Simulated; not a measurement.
# In2Ge3O7, r2SCAN: a self-consistent calculation at fixed positions

Program: an electronic-structure code (development build), plane waves with its own PAW datasets. The cell is a crystal's, with a point defect. It was generated, and needn't be a real material.

## Input

Lengths are in Å, energies in eV and positions fractional. Keys for the starting density, mixing and convergence are left out.

```yaml
crystal:
  lattice:
    - [3.473006, 4.503131, -0.025664]
    - [3.484621, -4.511931, 0.068826]
    - [1.083016, 0.050305, -4.951361]
  atoms:
    - { symbol: In, position: [0.294876, 0.688396, 0.004898] }
    - { symbol: In, position: [0.684347, 0.301867, 0.008748] }
    - { symbol: Ge, position: [0.238405, 0.238031, 0.569233] }
    - { symbol: Ge, position: [0.755527, 0.769197, 0.423016] }
    - { symbol: O, position: [0.00186, 0.005693, 0.504012] }
    - { symbol: O, position: [0.405474, 0.412629, 0.256853] }
    - { symbol: O, position: [0.593185, 0.589074, 0.731981] }
    - { symbol: O, position: [0.410946, 0.079243, 0.778965] }
    - { symbol: O, position: [0.919763, 0.589707, 0.207633] }
    - { symbol: O, position: [0.595862, 0.918388, 0.212808] }
    - { symbol: O, position: [0.068128, 0.402748, 0.786719] }
    - { symbol: Ge, position: [0.083519, 0.139738, 0.117077] }
kpoints:
  mp_grid: { grid: [4, 4, 4], shift: [0.0, 0.5, 0.0] }
magnetization:
  spin_polarized: false
scf:
  occupations: { method: fermi_dirac }
  lower_state_search: "off"
hamiltonian:
  pseudopotentials: { kind: paw }
  xc: r2scan
basis:
  ecutwfc: 500
```

## Result

- Free energy: -28107.4511 eV per cell, -2342.2876 eV per atom (its zero depends on the PAW datasets)
- Energy extrapolated to zero smearing: -28107.4269 eV per cell
- Valence electrons: 110
- k-points at the start of the run: 32
- Spin: not polarised

Electrons near each atom are the smooth valence density's integral over a sphere (radii in Å: In 1.40, Ge 1.40, O 0.95). The spheres may overlap, only waves up to 11 Å⁻¹ are summed, and the values aren't ionic charges.

| Atom | Electrons |
|---|---|
| In 1 | 11.44 |
| In 2 | 11.53 |
| Ge 3 | 14.57 |
| Ge 4 | 14.43 |
| O 5 | 5.93 |
| O 6 | 5.80 |
| O 7 | 5.76 |
| O 8 | 5.68 |
| O 9 | 5.70 |
| O 10 | 5.73 |
| O 11 | 5.75 |
| Ge 12 | 13.18 |

Long-wave Fourier components of the smooth valence density, as its integral over the cell times exp(-iG·r), in electrons:

| h k l | d, Å | Re | Im |
|---|---|---|---|
| 0 1 0 | 5.450 | -0.66 | -9.83 |
| 1 0 0 | 5.414 | 1.60 | -5.92 |
| 0 0 1 | 4.957 | 6.94 | -9.14 |
| 1 -1 0 | 4.507 | 24.1 | 4.65 |
| 1 0 1 | 4.030 | 6.38 | -9.95 |
| 0 1 1 | 3.984 | 1.04 | -10.4 |
| 0 1 -1 | 3.415 | -15.1 | -1.43 |
| 1 1 0 | 3.403 | -12.1 | -9.24 |
| 1 -1 1 | 3.370 | -27.6 | -5.09 |
| 1 0 -1 | 3.370 | -13.3 | 1.74 |
| 1 -1 -1 | 3.300 | -33.6 | 7.81 |
| 1 1 1 | 3.125 | 29.8 | -6.66 |
| 1 -2 0 | 2.756 | 14.2 | 8.84 |
| 2 -1 0 | 2.742 | 17.2 | -0.39 |

This state isn't known to be the ground state.
